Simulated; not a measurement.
# Sb2Rh2Mn2La2Se2, r2SCAN +U: a self-consistent calculation at fixed positions

Program: an electronic-structure code (development build), plane waves with its own PAW datasets. The cell is a stack of two films. It was generated, and needn't be a real material.

## Input

Lengths are in Å, energies in eV and positions fractional. Keys for the starting density, mixing and convergence are left out.

```yaml
crystal:
  lattice:
    - [4.234683, 0.001612, 0.000129]
    - [-2.115945, 3.671146, 0.001361]
    - [0.000454, 0.005791, 14.910379]
  atoms:
    - { symbol: Sb, position: [0.513284, 0.344637, 0.058707] }
    - { symbol: Sb, position: [0.18948, 0.706285, 0.287874] }
    - { symbol: Rh, position: [0.207313, 0.761793, 0.119355], spin: 1.0 }
    - { symbol: Rh, position: [0.903067, 0.042685, 0.361203], spin: -1.0 }
    - { symbol: Mn, position: [0.909507, 0.091204, 0.173835], spin: 4.5 }
    - { symbol: Mn, position: [0.484285, 0.313682, 0.417744], spin: -4.5 }
    - { symbol: La, position: [0.196643, 0.766399, 0.552466] }
    - { symbol: La, position: [0.446088, 0.471676, 0.805482] }
    - { symbol: Se, position: [0.855753, 0.135267, 0.676043] }
    - { symbol: Se, position: [0.191853, 0.794802, 0.888803] }
kpoints:
  mp_grid: { grid: [5, 5, 2], shift: [0.0, 0.5, 0.5] }
magnetization:
  spin_polarized: true
scf:
  occupations: { method: gaussian, width: 0.075 }
hamiltonian:
  pseudopotentials: { kind: paw }
  xc: r2scan
  hubbard:
    projectors: all-electron-ortho-atomic
    sites: [{ species: Mn, l: d, u_eff: 4.6 }]
basis:
  ecutwfc: 500
```

## Result

- Free energy: -57126.9102 eV per cell, -5712.6910 eV per atom (its zero depends on the PAW datasets)
- Energy extrapolated to zero smearing: -57126.9037 eV per cell
- Valence electrons: 148
- k-points at the start of the run: 25
- Spin: collinear
- Total spin moment of the cell: about 1.0 μB

Electrons near each atom are the smooth valence density's integral over a sphere (radii in Å: Sb 1.40, Rh 1.40, Mn 1.40, La 1.40, Se 1.40). The spheres may overlap, only waves up to 11 Å⁻¹ are summed, and the values aren't ionic charges. The spin moments are the program's own, from other spheres that don't overlap.

| Atom | Electrons | Spin moment, μB |
|---|---|---|
| Sb 1 | 13.33 | -0.03 |
| Sb 2 | 13.33 | 0.01 |
| Rh 3 | 16.77 | 0.14 |
| Rh 4 | 16.55 | 0.05 |
| Mn 5 | 14.19 | 4.30 |
| Mn 6 | 14.26 | -4.13 |
| La 7 | 8.19 | 0.18 |
| La 8 | 8.39 | 0.01 |
| Se 9 | 15.21 | 0.01 |
| Se 10 | 15.37 | 0.00 |

Long-wave Fourier components of the smooth valence density, as its integral over the cell times exp(-iG·r), in electrons:

| h k l | d, Å | Re | Im |
|---|---|---|---|
| 0 0 1 | 14.910 | 4.32 | -26.6 |
| 0 0 2 | 7.455 | -10.6 | 0.57 |
| 0 0 3 | 4.970 | -0.01 | -19.2 |
| 0 0 4 | 3.728 | -39.3 | 1.60 |
| 0 1 0 | 3.672 | 16.4 | 0.61 |
| 1 0 0 | 3.670 | 14.0 | -17.2 |
| 1 -1 0 | 3.667 | -10.2 | -1.04 |
| 0 1 1 | 3.566 | -5.09 | 8.54 |
| 0 1 -1 | 3.565 | -8.08 | 21.6 |
| 1 0 1 | 3.564 | -8.15 | -22.7 |
| 1 0 -1 | 3.563 | 1.18 | -7.91 |
| 1 -1 -1 | 3.561 | -7.68 | -10.2 |
| 1 -1 1 | 3.561 | -11.0 | -14.2 |
| 0 1 2 | 3.295 | -17.0 | -7.82 |

This state isn't known to be the ground state.
